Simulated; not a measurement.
# Mg10Si4, a composed functional: a self-consistent calculation at fixed positions

Program: an electronic-structure code (development build), plane waves with its own PAW datasets. The cell is a known structure type with other elements put in, at an estimated volume. It was generated, and needn't be a real material.

## Input

Lengths are in Å, energies in eV and positions fractional. Keys for the starting density, mixing and convergence are left out.

```yaml
crystal:
  lattice:
    - [0.0, 0.0, 5.977061]
    - [6.805112, -3.483475, 2.98853]
    - [6.805112, 3.483475, -2.98853]
  atoms:
    - { symbol: Mg, position: [0.25, 0.26, 0.26] }
    - { symbol: Mg, position: [0.25, 0.74, 0.74] }
    - { symbol: Mg, position: [0.75, 0.74, 0.74] }
    - { symbol: Mg, position: [0.75, 0.26, 0.26] }
    - { symbol: Mg, position: [0.25, 0.5, 0.5] }
    - { symbol: Mg, position: [0.75, 0.5, 0.5] }
    - { symbol: Si, position: [0.755, 0.367, 0.877] }
    - { symbol: Si, position: [0.245, 0.633, 0.123] }
    - { symbol: Si, position: [0.745, 0.877, 0.367] }
    - { symbol: Si, position: [0.255, 0.123, 0.633] }
    - { symbol: Mg, position: [0.155, 0.922, 0.232] }
    - { symbol: Mg, position: [0.845, 0.078, 0.768] }
    - { symbol: Mg, position: [0.345, 0.232, 0.922] }
    - { symbol: Mg, position: [0.655, 0.768, 0.078] }
kpoints:
  mp_grid: { grid: [4, 3, 3], shift: [0.5, 0.0, 0.0] }
magnetization:
  spin_polarized: false
scf:
  occupations: { method: fermi_dirac }
  lower_state_search: "off"
hamiltonian:
  pseudopotentials: { kind: paw }
  xc:
    exchange: { pbe: { weight: 1.0, kappa: 1.136, mu: 0.1007 } }
    correlation: pbe
basis:
  ecutwfc: 420
```

## Result

- Free energy: -21533.2436 eV per cell, -1538.0888 eV per atom (its zero depends on the PAW datasets)
- Energy extrapolated to zero smearing: -21533.1479 eV per cell
- Valence electrons: 116
- k-points at the start of the run: 12
- Spin: not polarised

Electrons near each atom are the smooth valence density's integral over a sphere (radii in Å: Mg 1.40, Si 1.40). The spheres may overlap, only waves up to 11 Å⁻¹ are summed, and the values aren't ionic charges.

| Atom | Electrons |
|---|---|
| Mg 1 | 8.91 |
| Mg 2 | 8.91 |
| Mg 3 | 8.91 |
| Mg 4 | 8.91 |
| Mg 5 | 9.01 |
| Mg 6 | 9.01 |
| Si 7 | 3.13 |
| Si 8 | 3.13 |
| Si 9 | 3.13 |
| Si 10 | 3.13 |
| Mg 11 | 8.91 |
| Mg 12 | 8.91 |
| Mg 13 | 8.91 |
| Mg 14 | 8.91 |

Long-wave Fourier components of the smooth valence density, as its integral over the cell times exp(-iG·r), in electrons:

| h k l | d, Å | Re | Im |
|---|---|---|---|
| 0 1 1 | 6.805 | 3.24 | 0.00 |
| 0 0 1 | 6.202 | -2.08 | 0.00 |
| 0 1 0 | 6.202 | -2.08 | 0.00 |
| 0 1 2 | 3.802 | -7.80 | 0.00 |
| 0 2 1 | 3.802 | -7.80 | 0.00 |
| 1 0 -2 | 3.775 | -13.9 | 0.00 |
| 1 2 0 | 3.775 | 13.9 | 0.00 |
| 1 1 1 | 3.775 | -13.9 | 0.00 |
| 1 -1 -1 | 3.775 | 13.9 | 0.00 |
| 0 1 -1 | 3.483 | 27.9 | 0.00 |
| 0 2 2 | 3.403 | 27.4 | 0.00 |
| 0 0 2 | 3.101 | -20.3 | 0.00 |
| 0 2 0 | 3.101 | -20.3 | 0.00 |
| 2 1 -1 | 2.989 | -9.81 | 0.00 |

This state isn't known to be the ground state.
